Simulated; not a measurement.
# GaSb, PBE: a self-consistent calculation at fixed positions

Program: an electronic-structure code (development build), plane waves with its own PAW datasets. The cell matches entry 9008847 of the Crystallography Open Database, at 0.987 times its volume per atom.

## Input

Lengths are in Å, energies in eV and positions fractional. Keys for the starting density, mixing and convergence are left out.

```yaml
crystal:
  lattice:
    - [0.0, 3.045761, 3.045761]
    - [3.045761, 0.0, 3.045761]
    - [3.045761, 3.045761, 0.0]
  atoms:
    - { symbol: Ga, position: [0.0, 0.0, 0.0] }
    - { symbol: Sb, position: [0.25, 0.25, 0.25] }
kpoints:
  mp_grid: { grid: [5, 5, 5], shift: [0.0, 0.0, 0.0] }
magnetization:
  spin_polarized: false
scf:
  occupations: { method: fermi_dirac }
  lower_state_search: "off"
hamiltonian:
  pseudopotentials: { kind: paw }
  xc: pbe
basis:
  ecutwfc: 420
```

## Result

- Free energy: -10267.7367 eV per cell, -5133.8683 eV per atom (its zero depends on the PAW datasets)
- Energy extrapolated to zero smearing: -10267.7340 eV per cell
- Valence electrons: 28
- k-points at the start of the run: 10
- Spin: not polarised

Electrons near each atom are the smooth valence density's integral over a sphere (radii in Å: Ga 1.40, Sb 1.40). The spheres may overlap, only waves up to 11 Å⁻¹ are summed, and the values aren't ionic charges.

| Atom | Electrons |
|---|---|
| Ga 1 | 12.07 |
| Sb 2 | 13.28 |

Long-wave Fourier components of the smooth valence density, as its integral over the cell times exp(-iG·r), in electrons:

| h k l | d, Å | Re | Im |
|---|---|---|---|
| 0 0 1 | 3.517 | 9.84 | -10.0 |
| 0 1 0 | 3.517 | 9.84 | -10.0 |
| 1 0 0 | 3.517 | 9.84 | -10.0 |
| 1 1 1 | 3.517 | 9.84 | 10.0 |
| 0 1 1 | 3.046 | 0.14 | 0.00 |
| 1 0 1 | 3.046 | 0.14 | 0.00 |
| 1 1 0 | 3.046 | 0.14 | 0.00 |
| 0 1 -1 | 2.154 | 13.7 | 0.00 |
| 1 0 -1 | 2.154 | 13.7 | 0.00 |
| 1 1 2 | 2.154 | 13.7 | 0.00 |
| 1 2 1 | 2.154 | 13.7 | 0.00 |
| 1 -1 0 | 2.154 | 13.7 | 0.00 |
| 2 1 1 | 2.154 | 13.7 | 0.00 |
| 1 1 -1 | 1.837 | 6.41 | -5.19 |

This state isn't known to be the ground state.
